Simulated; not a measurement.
# Ca2Al2Si2Cl2O2H4, a composed functional: a self-consistent calculation at fixed positions

Program: an electronic-structure code (development build), plane waves with its own PAW datasets. The cell is a stack of two films. It was generated, and needn't be a real material.

## Input

Lengths are in Å, energies in eV and positions fractional. Keys for the starting density, mixing and convergence are left out.

```yaml
crystal:
  lattice:
    - [6.564599, -0.016672, -0.056657]
    - [0.187631, -3.978631, 0.009793]
    - [-0.086548, -0.0285, 10.095004]
  atoms:
    - { symbol: Ca, position: [0.982423, 0.89325, 0.067777] }
    - { symbol: Al, position: [0.604033, 0.412583, 0.206019] }
    - { symbol: Al, position: [0.343442, 0.92673, 0.339989] }
    - { symbol: Si, position: [0.231491, 0.399582, 0.207522] }
    - { symbol: Si, position: [0.707799, 0.901781, 0.340421] }
    - { symbol: Ca, position: [0.990551, 0.863591, 0.796795] }
    - { symbol: Cl, position: [0.174856, 0.332928, 0.918207] }
    - { symbol: Cl, position: [0.792263, 0.348057, 0.675763] }
    - { symbol: O, position: [0.257304, 0.817811, 0.670838] }
    - { symbol: O, position: [0.71425, 0.913132, 0.918537] }
    - { symbol: H, position: [0.437742, 0.733113, 0.688663] }
    - { symbol: H, position: [0.288238, 0.885488, 0.583856] }
    - { symbol: H, position: [0.52368, 0.004189, 0.914774] }
    - { symbol: H, position: [0.845419, 0.661588, 0.503455] }
kpoints:
  mp_grid: { grid: [3, 5, 2], shift: [0.5, 0.5, 0.0] }
magnetization:
  spin_polarized: false
scf:
  occupations: { method: gaussian, width: 0.1411 }
  lower_state_search: "off"
hamiltonian:
  pseudopotentials: { kind: paw }
  xc: { exchange: { rpw86: 0.55, rpbe: 0.45 }, correlation: pbe }
basis:
  ecutwfc: 420
```

## Result

- Free energy: -9423.3062 eV per cell, -673.0933 eV per atom (its zero depends on the PAW datasets)
- Energy extrapolated to zero smearing: -9423.2837 eV per cell
- Valence electrons: 64
- k-points at the start of the run: 16
- Spin: not polarised

Electrons near each atom are the smooth valence density's integral over a sphere (radii in Å: Ca 1.40, Al 1.40, Si 1.40, Cl 1.28, O 0.95, H 0.66). The spheres may overlap, only waves up to 11 Å⁻¹ are summed, and the values aren't ionic charges.

| Atom | Electrons |
|---|---|
| Ca 1 | 8.56 |
| Al 2 | 2.08 |
| Al 3 | 2.12 |
| Si 4 | 3.37 |
| Si 5 | 3.22 |
| Ca 6 | 8.74 |
| Cl 7 | 6.33 |
| Cl 8 | 6.24 |
| O 9 | 5.85 |
| O 10 | 5.58 |
| H 11 | 0.58 |
| H 12 | 1.12 |
| H 13 | 0.55 |
| H 14 | 0.50 |

Long-wave Fourier components of the smooth valence density, as its integral over the cell times exp(-iG·r), in electrons:

| h k l | d, Å | Re | Im |
|---|---|---|---|
| 0 0 1 | 10.094 | 13.2 | 12.8 |
| 1 0 0 | 6.556 | 15.2 | 1.19 |
| 1 0 -1 | 5.542 | 10.6 | -7.13 |
| 1 0 1 | 5.455 | 9.40 | 8.04 |
| 0 0 2 | 5.047 | -6.56 | 0.02 |
| 1 0 -2 | 4.033 | 3.62 | 4.12 |
| 0 1 0 | 3.978 | 11.8 | 10.1 |
| 1 0 2 | 3.966 | -3.17 | -0.05 |
| 0 1 1 | 3.708 | 2.68 | 4.37 |
| 0 1 -1 | 3.694 | 10.8 | -2.02 |
| 1 1 0 | 3.478 | 5.22 | 8.08 |
| 0 0 3 | 3.365 | 6.40 | 0.42 |
| 1 -1 0 | 3.328 | 4.93 | -1.45 |
| 1 1 -1 | 3.293 | -5.79 | 6.03 |

This state isn't known to be the ground state.
